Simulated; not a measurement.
# S4Al2Cu2, PBE: a self-consistent calculation at fixed positions

Program: an electronic-structure code (development build), plane waves with its own PAW datasets. The cell is strained, with displaced atoms. It was generated, and needn't be a real material.

## Input

Lengths are in Å, energies in eV and positions fractional. Keys for the starting density, mixing and convergence are left out.

```yaml
crystal:
  lattice:
    - [-0.01336, 5.334866, -0.040227]
    - [5.248601, -0.01336, -0.033957]
    - [2.650926, 2.700208, -5.235033]
  atoms:
    - { symbol: S, position: [0.380323, 0.38364, 0.757502] }
    - { symbol: S, position: [0.618981, 0.135276, 0.257051] }
    - { symbol: S, position: [0.831451, 0.849556, 0.759072] }
    - { symbol: S, position: [0.119708, 0.580434, 0.288978] }
    - { symbol: Al, position: [0.492665, 0.487193, 0.024558] }
    - { symbol: Al, position: [0.276091, 0.751352, 0.510894] }
    - { symbol: Cu, position: [0.986534, 0.990508, 0.000219] }
    - { symbol: Cu, position: [0.771789, 0.240985, 0.498251] }
kpoints:
  mp_grid: { grid: [4, 4, 4], shift: [0.5, 0.5, 0.5] }
magnetization:
  spin_polarized: true
  magnetic_field: -166.25
scf:
  occupations: { method: fermi_dirac }
hamiltonian:
  pseudopotentials: { kind: paw }
  xc: pbe
basis:
  ecutwfc: 420
```

## Result

- Free energy: -17939.2573 eV per cell, -2242.4072 eV per atom (its zero depends on the PAW datasets)
- Energy extrapolated to zero smearing: -17939.2573 eV per cell
- Valence electrons: 68
- k-points at the start of the run: 32
- Spin: collinear, with every site's spin moment under 0.01 μB

Electrons near each atom are the smooth valence density's integral over a sphere (radii in Å: S 1.32, Al 1.40, Cu 1.40). The spheres may overlap, only waves up to 11 Å⁻¹ are summed, and the values aren't ionic charges.

| Atom | Electrons |
|---|---|
| S 1 | 5.55 |
| S 2 | 5.64 |
| S 3 | 5.63 |
| S 4 | 5.65 |
| Al 5 | 2.81 |
| Al 6 | 2.43 |
| Cu 7 | 18.52 |
| Cu 8 | 19.08 |

Long-wave Fourier components of the smooth valence density, as the integral over the cell of the density times exp(-iG·r), in electrons:

| h k l | d, Å | Re | Im |
|---|---|---|---|
| 0 0 1 | 5.197 | -0.81 | -0.20 |
| 1 0 1 | 4.775 | 12.2 | -14.1 |
| 1 0 0 | 4.717 | 16.4 | 17.4 |
| 0 1 1 | 4.710 | 13.1 | 16.3 |
| 0 1 0 | 4.661 | 14.7 | -15.0 |
| 1 -1 0 | 3.751 | 0.47 | 4.59 |
| 1 1 1 | 3.732 | 0.25 | 2.69 |
| 1 1 2 | 3.060 | 29.8 | -9.80 |
| 1 -1 1 | 3.044 | 31.0 | 8.08 |
| 1 -1 -1 | 3.039 | 31.0 | -13.4 |
| 1 1 0 | 3.003 | 28.2 | 11.2 |
| 1 0 2 | 2.926 | 16.9 | 15.3 |
| 0 1 2 | 2.909 | 15.4 | -13.5 |
| 1 0 -1 | 2.886 | 11.9 | -11.7 |

This state isn't known to be the ground state.
